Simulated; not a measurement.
# Nd4Cu4O4S4, r2SCAN: a self-consistent calculation at fixed positions

Program: an electronic-structure code (development build), plane waves with its own PAW datasets. The cell is a slab in vacuum. It was generated, and needn't be a real material.

## Input

Lengths are in Å, energies in eV and positions fractional. Keys for the starting density, mixing and convergence are left out.

```yaml
crystal:
  lattice:
    - [3.96712, 0.0, 0.0]
    - [-0.044608, -4.014673, 0.0]
    - [0.0, 0.0, 33.13270259]
  atoms:
    - { symbol: Nd, position: [0.238586, 0.256386, 0.29591621] }
    - { symbol: Nd, position: [0.12664, 0.248118, 0.55791406] }
    - { symbol: Nd, position: [0.671893, 0.762783, 0.47672048] }
    - { symbol: Nd, position: [0.597618, 0.744405, 0.74345588] }
    - { symbol: Cu, position: [0.690006, 0.246996, 0.38913449] }
    - { symbol: Cu, position: [0.588217, 0.223423, 0.64771382] }
    - { symbol: Cu, position: [0.215228, 0.753, 0.38823348] }
    - { symbol: Cu, position: [0.135755, 0.734544, 0.64892091] }
    - { symbol: O, position: [0.777444, 0.244527, 0.26016617] }
    - { symbol: O, position: [0.66881, 0.217289, 0.51756659] }
    - { symbol: O, position: [0.243086, 0.754458, 0.25654412] }
    - { symbol: O, position: [0.192979, 0.730824, 0.51933339] }
    - { symbol: S, position: [0.201727, 0.274625, 0.43088084] }
    - { symbol: S, position: [0.088365, 0.212227, 0.6916716] }
    - { symbol: S, position: [0.708565, 0.763564, 0.34609652] }
    - { symbol: S, position: [0.632454, 0.724545, 0.60440813] }
kpoints:
  mp_grid: { grid: [5, 5, 1], shift: [0.5, 0.5, 0.0] }
magnetization:
  spin_polarized: false
scf:
  occupations: { method: fermi_dirac }
  lower_state_search: standard
hamiltonian:
  pseudopotentials: { kind: paw }
  xc: r2scan
efield:
  axis: 3
  dipole_correction: true
basis:
  ecutwfc: 500
```

## Result

- Free energy: -61805.3056 eV per cell, -3862.8316 eV per atom (its zero depends on the PAW datasets)
- Energy extrapolated to zero smearing: -61804.5689 eV per cell
- Valence electrons: 180
- k-points at the start of the run: 13
- Spin: not polarised

Electrons near each atom are the smooth valence density's integral over a sphere (radii in Å: Nd 1.40, Cu 1.40, O 0.95, S 1.32). The spheres may overlap, only waves up to 11 Å⁻¹ are summed, and the values aren't ionic charges.

| Atom | Electrons |
|---|---|
| Nd 1 | 11.47 |
| Nd 2 | 11.51 |
| Nd 3 | 11.45 |
| Nd 4 | 11.46 |
| Cu 5 | 18.52 |
| Cu 6 | 18.48 |
| Cu 7 | 18.52 |
| Cu 8 | 18.49 |
| O 9 | 5.43 |
| O 10 | 5.69 |
| O 11 | 5.37 |
| O 12 | 5.68 |
| S 13 | 5.44 |
| S 14 | 5.38 |
| S 15 | 5.39 |
| S 16 | 5.40 |

Long-wave Fourier components of the smooth valence density, as the integral over the cell of the density times exp(-iG·r), in electrons:

| h k l | d, Å | Re | Im |
|---|---|---|---|
| 0 0 1 | 33.133 | -111 | 0.69 |
| 0 0 2 | 16.566 | -7.56 | 0.96 |
| 0 0 3 | 11.044 | 49.1 | -6.34 |
| 0 0 4 | 8.283 | -23.0 | 14.7 |
| 0 0 5 | 6.627 | 5.62 | -15.8 |
| 0 0 6 | 5.522 | -0.68 | -4.89 |
| 0 0 7 | 4.733 | -24.6 | 39.5 |
| 0 0 8 | 4.142 | 45.9 | -54.1 |
| 0 1 0 | 4.015 | 2.68 | 0.30 |
| 0 1 1 | 3.986 | -11.7 | 1.98 |
| 0 1 -1 | 3.986 | 8.13 | 0.69 |
| 1 0 0 | 3.967 | -8.75 | -6.13 |
| 1 0 1 | 3.939 | -2.17 | -2.05 |
| 1 0 -1 | 3.939 | 8.97 | 8.08 |

This state isn't known to be the ground state. Spin polarisation was switched off, and a magnetic state may lie much lower.
